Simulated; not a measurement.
# Ru2LiO6Ag3, PBE: a self-consistent calculation at fixed positions

Program: an electronic-structure code (development build), plane waves with its own PAW datasets. The cell matches entry 7700109 of the Crystallography Open Database, at 0.982 times its volume per atom.

## Input

Lengths are in Å, energies in eV and positions fractional. Keys for the starting density, mixing and convergence are left out.

```yaml
crystal:
  lattice:
    - [2.597512, 4.491108, 0.0]
    - [2.597512, -4.491108, 0.0]
    - [1.757435, 0.0, -6.245591]
  atoms:
    - { symbol: Ru, position: [0.3337, 0.6663, 0.0] }
    - { symbol: Ru, position: [0.6663, 0.3337, 0.0] }
    - { symbol: Li, position: [0.0, 0.0, 0.0] }
    - { symbol: O, position: [0.39, 0.39, 0.848] }
    - { symbol: O, position: [0.61, 0.61, 0.152] }
    - { symbol: O, position: [0.7214, 0.0746, 0.836] }
    - { symbol: O, position: [0.9254, 0.2786, 0.164] }
    - { symbol: O, position: [0.2786, 0.9254, 0.164] }
    - { symbol: O, position: [0.0746, 0.7214, 0.836] }
    - { symbol: Ag, position: [0.8234, 0.1766, 0.5] }
    - { symbol: Ag, position: [0.1766, 0.8234, 0.5] }
    - { symbol: Ag, position: [0.5, 0.5, 0.5] }
kpoints:
  mp_grid: { grid: [4, 4, 3], shift: [0.5, 0.5, 0.5] }
magnetization:
  spin_polarized: false
scf:
  occupations: { method: fermi_dirac }
  lower_state_search: "off"
hamiltonian:
  pseudopotentials: { kind: paw }
  xc: pbe
basis:
  ecutwfc: 420
```

## Result

- Free energy: -38132.3769 eV per cell, -3177.6981 eV per atom (its zero depends on the PAW datasets)
- Energy extrapolated to zero smearing: -38132.2037 eV per cell
- Valence electrons: 128
- k-points at the start of the run: 16
- Spin: not polarised

Electrons near each atom are the smooth valence density's integral over a sphere (radii in Å: Ru 1.40, Li 1.40, O 0.95, Ag 1.40). The spheres may overlap, only waves up to 11 Å⁻¹ are summed, and the values aren't ionic charges.

| Atom | Electrons |
|---|---|
| Ru 1 | 15.89 |
| Ru 2 | 15.89 |
| Li 3 | 3.71 |
| O 4 | 5.71 |
| O 5 | 5.71 |
| O 6 | 5.70 |
| O 7 | 5.70 |
| O 8 | 5.70 |
| O 9 | 5.70 |
| Ag 10 | 18.11 |
| Ag 11 | 18.11 |
| Ag 12 | 18.03 |

Long-wave Fourier components of the smooth valence density, as the integral over the cell of the density times exp(-iG·r), in electrons:

| h k l | d, Å | Re | Im |
|---|---|---|---|
| 0 0 1 | 6.246 | -2.74 | 0.00 |
| 1 -1 0 | 4.491 | -15.4 | 0.00 |
| 0 1 0 | 4.369 | -12.2 | 0.00 |
| 1 0 0 | 4.369 | -12.2 | 0.00 |
| 0 1 1 | 4.060 | -8.03 | 0.00 |
| 1 0 1 | 4.060 | -8.03 | 0.00 |
| 1 -1 1 | 3.646 | -6.27 | 0.00 |
| 1 -1 -1 | 3.646 | -6.27 | 0.00 |
| 0 1 -1 | 3.238 | -8.01 | 0.00 |
| 1 0 -1 | 3.238 | -8.01 | 0.00 |
| 0 0 2 | 3.123 | 48.9 | 0.00 |
| 0 1 2 | 2.884 | -8.26 | 0.00 |
| 1 0 2 | 2.884 | -8.26 | 0.00 |
| 1 1 1 | 2.574 | -31.4 | 0.00 |

This state isn't known to be the ground state.
